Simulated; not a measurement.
# Co5Ho, PBE: a self-consistent calculation at fixed positions

Program: an electronic-structure code (development build), plane waves with its own PAW datasets. The cell matches entry 1525428 of the Crystallography Open Database, at 1.022 times its volume per atom.

## Input

Lengths are in Å, energies in eV and positions fractional. Keys for the starting density, mixing and convergence are left out.

```yaml
crystal:
  lattice:
    - [4.917265, 0.0, 0.0]
    - [-2.458633, 4.258477, 0.0]
    - [0.0, 0.0, 4.035764]
  atoms:
    - { symbol: Co, position: [0.5, 0.0, 0.5] }
    - { symbol: Co, position: [0.5, 0.5, 0.5] }
    - { symbol: Co, position: [0.0, 0.5, 0.5] }
    - { symbol: Ho, position: [0.0, 0.0, 0.0] }
    - { symbol: Co, position: [0.3333, 0.6667, 0.0] }
    - { symbol: Co, position: [0.6666, 0.3333, 0.0] }
kpoints:
  mp_grid: { grid: [4, 4, 5], shift: [0.0, 0.0, 0.5] }
magnetization:
  spin_polarized: false
scf:
  occupations: { method: fermi_dirac }
  lower_state_search: "off"
hamiltonian:
  pseudopotentials: { kind: paw }
  xc: pbe
basis:
  ecutwfc: 420
```

## Result

- Free energy: -36947.2793 eV per cell, -6157.8799 eV per atom (its zero depends on the PAW datasets)
- Energy extrapolated to zero smearing: -36946.7481 eV per cell
- Valence electrons: 106
- k-points at the start of the run: 21
- Spin: not polarised

Electrons near each atom are the smooth valence density's integral over a sphere (radii in Å: Co 1.39, Ho 1.40). The spheres may overlap, only waves up to 11 Å⁻¹ are summed, and the values aren't ionic charges.

| Atom | Electrons |
|---|---|
| Co 1 | 16.86 |
| Co 2 | 16.86 |
| Co 3 | 16.86 |
| Ho 4 | 19.00 |
| Co 5 | 16.84 |
| Co 6 | 16.84 |

Long-wave Fourier components of the smooth valence density, as its integral over the cell times exp(-iG·r), in electrons:

| h k l | d, Å | Re | Im |
|---|---|---|---|
| 0 1 0 | 4.258 | -12.5 | 0.00 |
| 1 -1 0 | 4.258 | -12.5 | 0.00 |
| 1 0 0 | 4.258 | -12.5 | 0.00 |
| 0 0 1 | 4.036 | 1.85 | 0.00 |
| 0 1 1 | 2.929 | 13.3 | 0.00 |
| 0 1 -1 | 2.929 | 13.3 | 0.00 |
| 1 0 1 | 2.929 | 13.3 | 0.00 |
| 1 0 -1 | 2.929 | 13.3 | 0.00 |
| 1 -1 1 | 2.929 | 13.3 | 0.00 |
| 1 -1 -1 | 2.929 | 13.3 | 0.00 |
| 1 1 0 | 2.459 | 22.7 | 0.01 |
| 1 -2 0 | 2.459 | 22.7 | 0.01 |
| 2 -1 0 | 2.459 | 22.7 | 0.01 |
| 0 2 0 | 2.129 | 30.1 | 0.00 |

This state isn't known to be the ground state.
